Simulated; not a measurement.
# O8Mo2Hg2, a composed functional: a self-consistent calculation at fixed positions

Program: an electronic-structure code (development build), plane waves with its own PAW datasets. The cell is strained, with displaced atoms. It was generated, and needn't be a real material.

## Input

Lengths are in Å, energies in eV and positions fractional. Keys for the starting density, mixing and convergence are left out.

```yaml
crystal:
  lattice:
    - [0.023051, 6.211734, -0.008997]
    - [5.749996, -3.084392, 0.05646]
    - [1.951017, 0.014523, -4.849478]
  atoms:
    - { symbol: O, position: [0.203687, 0.201282, 0.956834] }
    - { symbol: O, position: [0.988918, 0.816548, 0.523409] }
    - { symbol: O, position: [0.810726, 0.814367, 0.014479] }
    - { symbol: O, position: [0.999726, 0.193801, 0.468032] }
    - { symbol: O, position: [0.472139, 0.220289, 0.508187] }
    - { symbol: O, position: [0.23399, 0.760739, 0.969402] }
    - { symbol: O, position: [0.529253, 0.765434, 0.487245] }
    - { symbol: O, position: [0.773078, 0.213369, 0.022729] }
    - { symbol: Mo, position: [0.198112, 0.015178, 0.745488] }
    - { symbol: Mo, position: [0.8216, 0.005889, 0.272429] }
    - { symbol: Hg, position: [0.503257, 0.509611, 0.018435] }
    - { symbol: Hg, position: [0.012752, 0.506696, 0.499242] }
kpoints:
  mp_grid: { grid: [4, 4, 4], shift: [0.5, 0.5, 0.0] }
magnetization:
  spin_polarized: false
scf:
  occupations: { method: fermi_dirac, width: 0.1094 }
  lower_state_search: "off"
hamiltonian:
  pseudopotentials: { kind: paw }
  xc: { exchange: r2scan, correlation: pbe }
basis:
  ecutwfc: 500
```

## Result

- Free energy: -42132.2059 eV per cell, -3511.0172 eV per atom (its zero depends on the PAW datasets)
- Energy extrapolated to zero smearing: -42132.2059 eV per cell
- Valence electrons: 116
- k-points at the start of the run: 32
- Spin: not polarised

Electrons near each atom are the smooth valence density's integral over a sphere (radii in Å: O 0.95, Mo 1.40, Hg 1.40). The spheres may overlap, only waves up to 11 Å⁻¹ are summed, and the values aren't ionic charges.

| Atom | Electrons |
|---|---|
| O 1 | 5.76 |
| O 2 | 5.74 |
| O 3 | 5.72 |
| O 4 | 5.84 |
| O 5 | 5.74 |
| O 6 | 5.66 |
| O 7 | 5.69 |
| O 8 | 5.78 |
| Mo 9 | 13.66 |
| Mo 10 | 13.97 |
| Hg 11 | 18.54 |
| Hg 12 | 18.44 |

Long-wave Fourier components of the smooth valence density, as its integral over the cell times exp(-iG·r), in electrons:

| h k l | d, Å | Re | Im |
|---|---|---|---|
| 1 0 0 | 5.389 | 13.3 | -1.21 |
| 0 1 0 | 5.364 | -0.46 | 0.31 |
| 1 -1 0 | 5.362 | 14.2 | 2.78 |
| 0 0 1 | 4.867 | -1.99 | -1.07 |
| 0 1 1 | 4.517 | -2.10 | 2.50 |
| 1 0 1 | 4.001 | -5.06 | 0.91 |
| 1 -1 -1 | 3.977 | 5.15 | 0.87 |
| 1 -1 1 | 3.319 | 39.7 | -0.86 |
| 1 0 -1 | 3.318 | -41.3 | -0.45 |
| 1 1 0 | 3.107 | 7.68 | 0.94 |
| 2 -1 0 | 3.106 | -34.9 | 2.73 |
| 1 1 1 | 3.106 | 39.8 | -5.78 |
| 1 -2 0 | 3.092 | 8.97 | -1.37 |
| 0 1 -1 | 3.087 | -1.12 | -1.28 |

This state isn't known to be the ground state.
